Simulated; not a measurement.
# Pd2S6Ta2, r2SCAN: a self-consistent calculation at fixed positions

Program: an electronic-structure code (development build), plane waves with its own PAW datasets. The cell is a known structure type with other elements put in, then strained and with its atoms displaced. It was generated, and needn't be a real material.

## Input

Lengths are in Å, energies in eV and positions fractional. Keys for the starting density, mixing and convergence are left out.

```yaml
crystal:
  lattice:
    - [3.340155, -0.016065, 0.012182]
    - [1.703538, -6.898946, 0.110201]
    - [-0.027964, 0.114745, -7.758251]
  atoms:
    - { symbol: Pd, position: [0.042244, 0.999592, 0.734689] }
    - { symbol: Pd, position: [0.989306, 0.982461, 0.2419] }
    - { symbol: S, position: [0.925802, 0.208916, 0.989357] }
    - { symbol: S, position: [0.104569, 0.792055, 0.530271] }
    - { symbol: S, position: [0.64127, 0.658362, 0.854694] }
    - { symbol: S, position: [0.337714, 0.370139, 0.330043] }
    - { symbol: Ta, position: [0.191901, 0.489861, 0.007879] }
    - { symbol: Ta, position: [0.788622, 0.504905, 0.49828] }
    - { symbol: S, position: [0.671721, 0.664125, 0.178926] }
    - { symbol: S, position: [0.29734, 0.321575, 0.683893] }
kpoints:
  mp_grid: { grid: [6, 3, 3], shift: [0.5, 0.5, 0.5] }
magnetization:
  spin_polarized: false
scf:
  occupations: { method: fermi_dirac }
  lower_state_search: "off"
hamiltonian:
  pseudopotentials: { kind: paw }
  xc: r2scan
basis:
  ecutwfc: 500
```

## Result

- Free energy: -39299.7240 eV per cell, -3929.9724 eV per atom (its zero depends on the PAW datasets)
- Energy extrapolated to zero smearing: -39299.6296 eV per cell
- Valence electrons: 98
- k-points at the start of the run: 27
- Spin: not polarised

Electrons near each atom are the smooth valence density's integral over a sphere (radii in Å: Pd 1.40, S 1.32, Ta 1.40). The spheres may overlap, only waves up to 11 Å⁻¹ are summed, and the values aren't ionic charges.

| Atom | Electrons |
|---|---|
| Pd 1 | 17.41 |
| Pd 2 | 17.02 |
| S 3 | 5.49 |
| S 4 | 5.64 |
| S 5 | 5.58 |
| S 6 | 5.70 |
| Ta 7 | 11.51 |
| Ta 8 | 11.39 |
| S 9 | 5.60 |
| S 10 | 5.45 |

Long-wave Fourier components of the smooth valence density, as its integral over the cell times exp(-iG·r), in electrons:

| h k l | d, Å | Re | Im |
|---|---|---|---|
| 0 0 1 | 7.755 | 0.14 | 0.23 |
| 0 1 0 | 6.888 | 2.08 | 1.82 |
| 0 1 -1 | 5.228 | -3.35 | -4.30 |
| 0 1 1 | 5.076 | 1.49 | -0.32 |
| 0 0 2 | 3.878 | -11.1 | -4.45 |
| 0 2 0 | 3.444 | 29.9 | 3.38 |
| 0 1 -2 | 3.423 | -36.0 | 3.57 |
| 0 1 2 | 3.337 | -33.4 | -5.64 |
| 1 1 0 | 3.253 | 18.0 | -2.30 |
| 1 0 0 | 3.239 | 27.7 | -3.08 |
| 0 2 -1 | 3.183 | -3.84 | -4.35 |
| 0 2 1 | 3.114 | 1.50 | -8.08 |
| 1 1 -1 | 3.015 | -7.43 | 4.79 |
| 1 0 1 | 2.989 | 4.60 | -4.66 |

This state isn't known to be the ground state.
